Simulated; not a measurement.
# Mn2F6, LDA +U: a self-consistent calculation at fixed positions

Program: an electronic-structure code (development build), plane waves with its own PAW datasets. The cell is a known structure type with other elements put in, at an estimated volume. It was generated, and needn't be a real material.

## Input

Lengths are in Å, energies in eV and positions fractional. Keys for the starting density, mixing and convergence are left out.

```yaml
crystal:
  lattice:
    - [3.85692849, 0.0, 0.0]
    - [0.0, 3.85692849, 0.0]
    - [0.0, 0.0, 7.71385697]
  atoms:
    - { symbol: Mn, position: [0.0, 0.0, 0.0], spin: 4.0 }
    - { symbol: Mn, position: [0.0, 0.0, 0.5], spin: 4.0 }
    - { symbol: F, position: [0.5, 0.0, 0.0] }
    - { symbol: F, position: [0.5, 0.0, 0.5] }
    - { symbol: F, position: [0.0, 0.5, 0.0] }
    - { symbol: F, position: [0.0, 0.5, 0.5] }
    - { symbol: F, position: [0.0, 0.0, 0.25] }
    - { symbol: F, position: [0.0, 0.0, 0.75] }
kpoints:
  mp_grid: { grid: [5, 5, 3], shift: [0.0, 0.0, 0.5] }
magnetization:
  spin_polarized: true
scf:
  occupations: { method: gaussian, width: 0.0111 }
hamiltonian:
  pseudopotentials: { kind: paw }
  xc: lda
  hubbard:
    projectors: all-electron-ortho-atomic
    sites: [{ species: Mn, l: d, u_eff: 6.78 }]
basis:
  ecutwfc: 420
```

## Result

- Free energy: -12440.8141 eV per cell, -1555.1018 eV per atom (its zero depends on the PAW datasets)
- Energy extrapolated to zero smearing: -12440.8140 eV per cell
- Valence electrons: 72
- k-points at the start of the run: 12
- Spin: collinear
- Total spin moment of the cell: about 8.0 μB

Electrons near each atom are the smooth valence density's integral over a sphere (radii in Å: Mn 1.40, F 0.96). The spheres may overlap, only waves up to 11 Å⁻¹ are summed, and the values aren't ionic charges. The spin moments are the program's own, from other spheres that don't overlap.

| Atom | Electrons | Spin moment, μB |
|---|---|---|
| Mn 1 | 15.01 | 3.58 |
| Mn 2 | 15.01 | 3.58 |
| F 3 | 6.71 | -0.06 |
| F 4 | 6.71 | -0.06 |
| F 5 | 6.71 | -0.06 |
| F 6 | 6.71 | -0.06 |
| F 7 | 6.72 | -0.06 |
| F 8 | 6.72 | -0.06 |

Long-wave Fourier components of the smooth valence density, as the integral over the cell of the density times exp(-iG·r), in electrons:

| h k l | d, Å | Re | Im |
|---|---|---|---|
| 0 1 0 | 3.857 | 34.8 | 0.00 |
| 1 0 0 | 3.857 | 34.8 | 0.00 |
| 0 0 2 | 3.857 | 34.8 | 0.00 |
| 1 1 0 | 2.727 | 8.75 | 0.00 |
| 1 -1 0 | 2.727 | 8.75 | 0.00 |
| 0 1 2 | 2.727 | 8.75 | 0.00 |
| 0 1 -2 | 2.727 | 8.75 | 0.00 |
| 1 0 2 | 2.727 | 8.75 | 0.00 |
| 1 0 -2 | 2.727 | 8.75 | 0.00 |
| 1 1 2 | 2.227 | -9.94 | 0.00 |
| 1 1 -2 | 2.227 | -9.94 | 0.00 |
| 1 -1 2 | 2.227 | -9.94 | 0.00 |
| 1 -1 -2 | 2.227 | -9.94 | 0.00 |
| 0 2 0 | 1.929 | 37.3 | 0.00 |

This state isn't known to be the ground state.
